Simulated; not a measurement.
# Nb2S2C, HSE06: a self-consistent calculation at fixed positions

Program: an electronic-structure code (development build), plane waves with its own PAW datasets. The cell is strained, with displaced atoms. It was generated, and needn't be a real material.

## Input

Lengths are in Å, energies in eV and positions fractional. Keys for the starting density, mixing and convergence are left out.

```yaml
crystal:
  lattice:
    - [3.15678, 0.001271, 0.00299]
    - [-1.577289, 2.704689, -0.007186]
    - [0.007817, -0.017181, 8.252451]
  atoms:
    - { symbol: Nb, position: [0.282304, 0.610983, 0.130062] }
    - { symbol: Nb, position: [0.656816, 0.307198, 0.862416] }
    - { symbol: S, position: [0.357286, 0.677027, 0.664293] }
    - { symbol: S, position: [0.680918, 0.364008, 0.327935] }
    - { symbol: C, position: [0.007132, 0.972303, 0.991702] }
kpoints:
  mp_grid: { grid: [3, 3, 1], shift: [0, 0, 0] }
magnetization:
  spin_polarized: false
scf:
  occupations: { method: cold, width: 0.0218 }
hamiltonian:
  pseudopotentials: { kind: paw }
  xc: hse06
basis:
  ecutwfc: 420
```

## Result

The hybrid ran on the mesh above. Its free energy and density were then corrected to a 7×7×2 mesh, by adding the change that a PBE run showed between the two meshes.

- Free energy: -11168.5135 eV per cell, -2233.7027 eV per atom (its zero depends on the PAW datasets)
- Valence electrons: 42
- k-points at the start of the run: 5
- Spin: not polarised

Electrons near each atom are the smooth valence density's integral over a sphere (radii in Å: Nb 1.40, S 1.32, C 1.06). The spheres may overlap, only waves up to 11 Å⁻¹ are summed, and the values aren't ionic charges.

| Atom | Electrons |
|---|---|
| Nb 1 | 12.00 |
| Nb 2 | 12.04 |
| S 3 | 5.52 |
| S 4 | 5.52 |
| C 5 | 4.34 |

Long-wave Fourier components of the smooth valence density, as its integral over the cell times exp(-iG·r), in electrons:

| h k l | d, Å | Re | Im |
|---|---|---|---|
| 0 0 1 | 8.252 | 14.1 | 0.44 |
| 0 0 2 | 4.126 | -2.90 | 0.02 |
| 0 0 3 | 2.751 | -3.26 | -0.04 |
| 1 0 0 | 2.728 | -4.68 | -0.70 |
| 1 -1 0 | 2.726 | -6.13 | -0.07 |
| 0 1 0 | 2.705 | -6.97 | -1.08 |
| 1 -1 1 | 2.591 | 2.78 | -0.56 |
| 1 0 -1 | 2.590 | 4.94 | 0.94 |
| 1 0 1 | 2.589 | -4.46 | -2.66 |
| 1 -1 -1 | 2.585 | -5.19 | 0.37 |
| 0 1 -1 | 2.574 | -5.00 | -2.94 |
| 0 1 1 | 2.567 | 2.54 | 1.36 |
| 1 -1 2 | 2.278 | 12.7 | -0.19 |
| 1 0 -2 | 2.276 | 13.1 | 0.57 |

This state isn't known to be the ground state.
